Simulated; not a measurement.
# Np4, r2SCAN: a self-consistent calculation at fixed positions

Program: an electronic-structure code (development build), plane waves with its own PAW datasets. The cell matches entry 9008586 of the Crystallography Open Database, at 1.048 times its volume per atom.

## Input

Lengths are in Å, energies in eV and positions fractional. Keys for the starting density, mixing and convergence are left out.

```yaml
crystal:
  lattice:
    - [4.97337401, 0.0, 0.0]
    - [0.0, 4.97337401, 0.0]
    - [0.0, 0.0, 3.44083953]
  atoms:
    - { symbol: Np, position: [0.0, 0.0, 0.0], spin: 3.0 }
    - { symbol: Np, position: [0.5, 0.5, 0.0], spin: 3.0 }
    - { symbol: Np, position: [0.0, 0.5, 0.625], spin: 3.0 }
    - { symbol: Np, position: [0.5, 0.0, 0.375], spin: 3.0 }
kpoints:
  mp_grid: { grid: [4, 4, 5], shift: [0.5, 0.5, 0.0] }
magnetization:
  spin_polarized: true
scf:
  occupations: { method: fermi_dirac, width: 0.0142 }
hamiltonian:
  pseudopotentials: { kind: paw }
  xc: r2scan
basis:
  ecutwfc: 500
```

## Result

- Free energy: -58287.4995 eV per cell, -14571.8749 eV per atom (its zero depends on the PAW datasets)
- Energy extrapolated to zero smearing: -58287.4971 eV per cell
- Valence electrons: 60
- k-points at the start of the run: 40 (the crystal's symmetry wasn't imposed)
- Spin: collinear
- Total spin moment of the cell: about 0.0 μB

Electrons near each atom are the smooth valence density's integral over a sphere (radii in Å: Np 1.40). The spheres may overlap, only waves up to 11 Å⁻¹ are summed, and the values aren't ionic charges. The spin moments are the program's own, from other spheres that don't overlap.

| Atom | Electrons | Spin moment, μB |
|---|---|---|
| Np 1 | 12.65 | 2.67 |
| Np 2 | 12.65 | -2.67 |
| Np 3 | 12.65 | 2.98 |
| Np 4 | 12.65 | -2.98 |

Long-wave Fourier components of the smooth valence density, as the integral over the cell of the density times exp(-iG·r), in electrons:

| h k l | d, Å | Re | Im |
|---|---|---|---|
| 0 0 1 | 3.441 | 4.69 | 0.00 |
| 0 1 1 | 2.830 | 0.00 | -8.51 |
| 0 1 -1 | 2.830 | 0.00 | 8.51 |
| 1 0 1 | 2.830 | 0.00 | 8.49 |
| 1 0 -1 | 2.830 | 0.00 | -8.49 |
| 0 2 0 | 2.487 | 18.6 | 0.00 |
| 2 0 0 | 2.487 | 18.6 | 0.01 |
| 1 1 1 | 2.459 | 15.5 | -0.01 |
| 1 1 -1 | 2.459 | 15.5 | -0.01 |
| 1 -1 1 | 2.459 | 15.5 | -0.01 |
| 1 -1 -1 | 2.459 | 15.5 | -0.01 |
| 0 2 1 | 2.015 | 1.67 | 0.00 |
| 0 2 -1 | 2.015 | 1.67 | 0.00 |
| 2 0 1 | 2.015 | 1.65 | 0.00 |

This state isn't known to be the ground state. An open f shell has many self-consistent states, and a run often ends in a higher one.
